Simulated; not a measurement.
# Ca2Ag2As2, HSE06: a self-consistent calculation at fixed positions

Program: an electronic-structure code (development build), plane waves with its own PAW datasets. The cell is a known structure type with other elements put in, at an estimated volume. It was generated, and needn't be a real material.

## Input

Lengths are in Å, energies in eV and positions fractional. Keys for the starting density, mixing and convergence are left out.

```yaml
crystal:
  lattice:
    - [4.380977, 0.0, 0.0]
    - [-2.190488, 3.794038, 0.0]
    - [0.0, 0.0, 8.020022]
  atoms:
    - { symbol: Ca, position: [0.0, 0.0, 0.0] }
    - { symbol: Ca, position: [0.0, 0.0, 0.5] }
    - { symbol: Ag, position: [0.3333, 0.6667, 0.75] }
    - { symbol: Ag, position: [0.6666, 0.3333, 0.25] }
    - { symbol: As, position: [0.3333, 0.6667, 0.25] }
    - { symbol: As, position: [0.6666, 0.3333, 0.75] }
kpoints:
  mp_grid: { grid: [3, 3, 2], shift: [0, 0, 0] }
magnetization:
  spin_polarized: false
scf:
  occupations: { method: fermi_dirac }
hamiltonian:
  pseudopotentials: { kind: paw }
  xc: hse06
basis:
  ecutwfc: 420
```

## Result

The hybrid ran on the mesh above. Its free energy and density were then corrected to a 5×5×3 mesh, by adding the change that a PBE run showed between the two meshes.

- Free energy: -28542.2010 eV per cell, -4757.0335 eV per atom (its zero depends on the PAW datasets)
- Valence electrons: 88
- k-points at the start of the run: 8
- Spin: not polarised

Electrons near each atom are the smooth valence density's integral over a sphere (radii in Å: Ca 1.40, Ag 1.40, As 1.40). The spheres may overlap, only waves up to 11 Å⁻¹ are summed, and the values aren't ionic charges.

| Atom | Electrons |
|---|---|
| Ca 1 | 8.36 |
| Ca 2 | 8.36 |
| Ag 3 | 18.29 |
| Ag 4 | 18.29 |
| As 5 | 14.25 |
| As 6 | 14.25 |

Long-wave Fourier components of the smooth valence density, as the integral over the cell of the density times exp(-iG·r), in electrons:

| h k l | d, Å | Re | Im |
|---|---|---|---|
| 0 0 2 | 4.010 | -39.9 | 0.00 |
| 0 1 0 | 3.794 | -13.0 | 0.00 |
| 1 0 0 | 3.794 | -13.0 | -0.01 |
| 1 -1 0 | 3.794 | -13.0 | -0.01 |
| 0 1 1 | 3.430 | -4.87 | 0.00 |
| 0 1 -1 | 3.430 | 4.87 | 0.00 |
| 1 0 1 | 3.430 | 4.87 | 0.00 |
| 1 0 -1 | 3.430 | -4.87 | 0.00 |
| 1 -1 1 | 3.430 | -4.87 | 0.00 |
| 1 -1 -1 | 3.430 | 4.87 | 0.00 |
| 0 1 2 | 2.756 | 31.6 | 0.00 |
| 0 1 -2 | 2.756 | 31.6 | 0.00 |
| 1 0 2 | 2.756 | 31.7 | 0.01 |
| 1 0 -2 | 2.756 | 31.7 | 0.01 |

This state isn't known to be the ground state.
